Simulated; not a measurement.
# SbO4, HSE06: a self-consistent calculation at fixed positions

Program: an electronic-structure code (development build), plane waves with its own PAW datasets. The system is an isolated atom, molecule or cluster in a periodic box.

## Input

Lengths are in Å, energies in eV and positions fractional. Keys for the starting density, mixing and convergence are left out.

```yaml
crystal:
  lattice:
    - [14.735686, 0.0, 0.0]
    - [0.0, 14.735686, 0.0]
    - [0.0, 0.0, 14.735686]
  atoms:
    - { symbol: Sb, position: [0.5, 0.5, 0.5] }
    - { symbol: O, position: [0.451770812, 0.647525766, 0.501404404] }
    - { symbol: O, position: [0.612190977, 0.558021311, 0.494771226] }
    - { symbol: O, position: [0.578543665, 0.393589977, 0.559090174] }
    - { symbol: O, position: [0.493134816, 0.511926553, 0.630271029] }
kpoints:
  mp_grid: { grid: [1, 1, 1], shift: [0, 0, 0] }
magnetization:
  spin_polarized: true
scf:
  occupations: { method: fermi_dirac }
hamiltonian:
  pseudopotentials: { kind: paw }
  xc: hse06
basis:
  ecutwfc: 420
```

## Result

- Free energy: -8742.6369 eV per cell, -1748.5274 eV per atom (its zero depends on the PAW datasets)
- Energy extrapolated to zero smearing: -8742.6368 eV per cell
- Valence electrons: 39
- k-points at the start of the run: 1
- Spin: collinear
- Total spin moment of the cell: about 5.0 μB

Electrons near each atom are the smooth valence density's integral over a sphere (radii in Å: Sb 1.40, O 0.95). The spheres may overlap, only waves up to 11 Å⁻¹ are summed, and the values aren't ionic charges. The spin moments are the program's own, from other spheres that don't overlap.

| Atom | Electrons | Spin moment, μB |
|---|---|---|
| Sb 1 | 13.54 | 0.01 |
| O 2 | 5.18 | 1.44 |
| O 3 | 5.46 | 0.80 |
| O 4 | 5.27 | 1.24 |
| O 5 | 5.41 | 0.87 |

Long-wave Fourier components of the smooth valence density, as its integral over the cell times exp(-iG·r), in electrons:

| h k l | d, Å | Re | Im |
|---|---|---|---|
| 0 0 1 | 14.736 | -35.9 | 6.53 |
| 0 1 0 | 14.736 | -34.1 | 3.69 |
| 1 0 0 | 14.736 | -35.8 | 4.79 |
| 0 1 1 | 10.420 | 32.3 | -9.69 |
| 0 1 -1 | 10.420 | 30.2 | 2.22 |
| 1 0 1 | 10.420 | 32.1 | -10.8 |
| 1 0 -1 | 10.420 | 33.5 | 1.60 |
| 1 1 0 | 10.420 | 33.2 | -7.89 |
| 1 -1 0 | 10.420 | 29.6 | -1.19 |
| 1 1 1 | 8.508 | -30.6 | 14.2 |
| 1 1 -1 | 8.508 | -29.9 | 1.38 |
| 1 -1 1 | 8.508 | -25.6 | 6.04 |
| 1 -1 -1 | 8.508 | -28.3 | -3.98 |
| 0 0 2 | 7.368 | 28.3 | -9.41 |

This state isn't known to be the ground state.
